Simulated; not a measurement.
# Ba2FeMoO6, PBE +U: a self-consistent calculation at fixed positions

Program: an electronic-structure code (development build), plane waves with its own PAW datasets. The cell is a known structure type with other elements put in, at an estimated volume. It was generated, and needn't be a real material.

## Input

Lengths are in Å, energies in eV and positions fractional. Keys for the starting density, mixing and convergence are left out.

```yaml
crystal:
  lattice:
    - [0.0, 4.01931701, 4.01931701]
    - [4.01931701, 0.0, 4.01931701]
    - [4.01931701, 4.01931701, 0.0]
  atoms:
    - { symbol: Ba, position: [0.25, 0.25, 0.25] }
    - { symbol: Ba, position: [0.75, 0.75, 0.75] }
    - { symbol: Fe, position: [0.0, 0.0, 0.0] }
    - { symbol: Mo, position: [0.5, 0.5, 0.5] }
    - { symbol: O, position: [0.72814, 0.27186, 0.27186] }
    - { symbol: O, position: [0.27186, 0.72814, 0.27186] }
    - { symbol: O, position: [0.27186, 0.72814, 0.72814] }
    - { symbol: O, position: [0.72814, 0.27186, 0.72814] }
    - { symbol: O, position: [0.27186, 0.27186, 0.72814] }
    - { symbol: O, position: [0.72814, 0.72814, 0.27186] }
kpoints:
  mp_grid: { grid: [4, 4, 4], shift: [0.0, 0.0, 0.0] }
magnetization:
  spin_polarized: true
scf:
  occupations: { method: fermi_dirac }
hamiltonian:
  pseudopotentials: { kind: paw }
  xc: pbe
  hubbard:
    projectors: all-electron-ortho-atomic
    sites:
      - { species: Fe, l: d, u_eff: 5.53 }
      - { species: O, l: p, u_eff: 0.0 }
    v: [{ species: [Fe, O], l: [d, p], v: 0.44, r_cut: 2.622 }]
basis:
  ecutwfc: 420
```

## Result

- Free energy: -24745.7258 eV per cell, -2474.5726 eV per atom (its zero depends on the PAW datasets)
- Energy extrapolated to zero smearing: -24745.7258 eV per cell
- Valence electrons: 86
- k-points at the start of the run: 36 (the crystal's symmetry wasn't imposed)
- Spin: collinear
- Total spin moment of the cell: about 4.0 μB

Electrons near each atom are the smooth valence density's integral over a sphere (radii in Å: Ba 1.40, Fe 1.40, Mo 1.40, O 0.95). The spheres may overlap, only waves up to 11 Å⁻¹ are summed, and the values aren't ionic charges. The spin moments are the program's own, from other spheres that don't overlap.

| Atom | Electrons | Spin moment, μB |
|---|---|---|
| Ba 1 | 7.42 | 0.00 |
| Ba 2 | 7.42 | 0.00 |
| Fe 3 | 15.21 | 3.50 |
| Mo 4 | 14.82 | 0.02 |
| O 5 | 5.80 | 0.03 |
| O 6 | 5.79 | 0.03 |
| O 7 | 5.80 | 0.03 |
| O 8 | 5.79 | 0.03 |
| O 9 | 5.80 | 0.03 |
| O 10 | 5.80 | 0.03 |

Long-wave Fourier components of the smooth valence density, as its integral over the cell times exp(-iG·r), in electrons:

| h k l | d, Å | Re | Im |
|---|---|---|---|
| 0 0 1 | 4.641 | -1.35 | 0.00 |
| 0 1 0 | 4.641 | -1.31 | 0.00 |
| 1 0 0 | 4.641 | -1.35 | 0.00 |
| 1 1 1 | 4.641 | -1.31 | 0.00 |
| 0 1 1 | 4.019 | 22.6 | 0.00 |
| 1 0 1 | 4.019 | 22.6 | 0.00 |
| 1 1 0 | 4.019 | 22.6 | 0.00 |
| 0 1 -1 | 2.842 | 16.1 | 0.00 |
| 1 0 -1 | 2.842 | 16.1 | 0.00 |
| 1 1 2 | 2.842 | 16.1 | 0.00 |
| 1 2 1 | 2.842 | 16.3 | 0.00 |
| 1 -1 0 | 2.842 | 16.1 | 0.00 |
| 2 1 1 | 2.842 | 16.1 | 0.00 |
| 0 1 2 | 2.424 | 5.00 | 0.00 |

This state isn't known to be the ground state.
